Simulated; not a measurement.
# O8Ta2Lu2, RPBE: a self-consistent calculation at fixed positions

Program: an electronic-structure code (development build), plane waves with its own PAW datasets. The cell matches entry 1530904 of the Crystallography Open Database, at 1.047 times its volume per atom.

## Input

Lengths are in Å, energies in eV and positions fractional. Keys for the starting density, mixing and convergence are left out.

```yaml
crystal:
  lattice:
    - [5.320898, 0.0, 0.0]
    - [0.0, 5.507739, 0.0]
    - [-0.544427, 0.0, 5.111241]
  atoms:
    - { symbol: O, position: [0.0995, 0.0844, 0.2505] }
    - { symbol: O, position: [0.4005, 0.0844, 0.7495] }
    - { symbol: O, position: [0.9005, 0.9156, 0.7495] }
    - { symbol: O, position: [0.5995, 0.9156, 0.2505] }
    - { symbol: O, position: [0.5018, 0.433, 0.2704] }
    - { symbol: O, position: [0.9982, 0.433, 0.7296] }
    - { symbol: O, position: [0.4982, 0.567, 0.7296] }
    - { symbol: O, position: [0.0018, 0.567, 0.2704] }
    - { symbol: Ta, position: [0.25, 0.3038, 0.0] }
    - { symbol: Ta, position: [0.75, 0.6962, 0.0] }
    - { symbol: Lu, position: [0.25, 0.7681, 0.5] }
    - { symbol: Lu, position: [0.75, 0.2319, 0.5] }
kpoints:
  mp_grid: { grid: [4, 3, 4], shift: [0.5, 0.5, 0.5] }
magnetization:
  spin_polarized: false
scf:
  occupations: { method: gaussian, width: 0.2791 }
  lower_state_search: "off"
hamiltonian:
  pseudopotentials: { kind: paw }
  xc: rpbe
basis:
  ecutwfc: 420
```

## Result

- Free energy: -53947.2829 eV per cell, -4495.6069 eV per atom (its zero depends on the PAW datasets)
- Energy extrapolated to zero smearing: -53947.2829 eV per cell
- Valence electrons: 124
- k-points at the start of the run: 16
- Spin: not polarised

Electrons near each atom are the smooth valence density's integral over a sphere (radii in Å: O 0.95, Ta 1.40, Lu 1.40). The spheres may overlap, only waves up to 11 Å⁻¹ are summed, and the values aren't ionic charges.

| Atom | Electrons |
|---|---|
| O 1 | 5.70 |
| O 2 | 5.70 |
| O 3 | 5.70 |
| O 4 | 5.70 |
| O 5 | 5.82 |
| O 6 | 5.82 |
| O 7 | 5.82 |
| O 8 | 5.82 |
| Ta 9 | 11.49 |
| Ta 10 | 11.49 |
| Lu 11 | 23.25 |
| Lu 12 | 23.25 |

Long-wave Fourier components of the smooth valence density, as its integral over the cell times exp(-iG·r), in electrons:

| h k l | d, Å | Re | Im |
|---|---|---|---|
| 0 1 0 | 5.508 | -2.64 | 0.00 |
| 0 0 1 | 5.111 | -26.2 | 0.00 |
| 1 1 0 | 3.816 | 17.2 | 0.00 |
| 1 -1 0 | 3.816 | -17.2 | 0.00 |
| 0 1 1 | 3.747 | -7.21 | 0.00 |
| 0 1 -1 | 3.747 | -7.21 | 0.00 |
| 1 1 -1 | 3.176 | -48.1 | 0.00 |
| 1 -1 -1 | 3.176 | 48.1 | 0.00 |
| 1 1 1 | 2.951 | -45.8 | 0.00 |
| 1 -1 1 | 2.951 | 45.8 | 0.00 |
| 0 2 0 | 2.754 | -21.3 | 0.00 |
| 2 0 0 | 2.646 | -21.1 | 0.00 |
| 0 0 2 | 2.556 | 9.84 | 0.00 |
| 2 0 -1 | 2.458 | 33.6 | 0.00 |

This state isn't known to be the ground state.
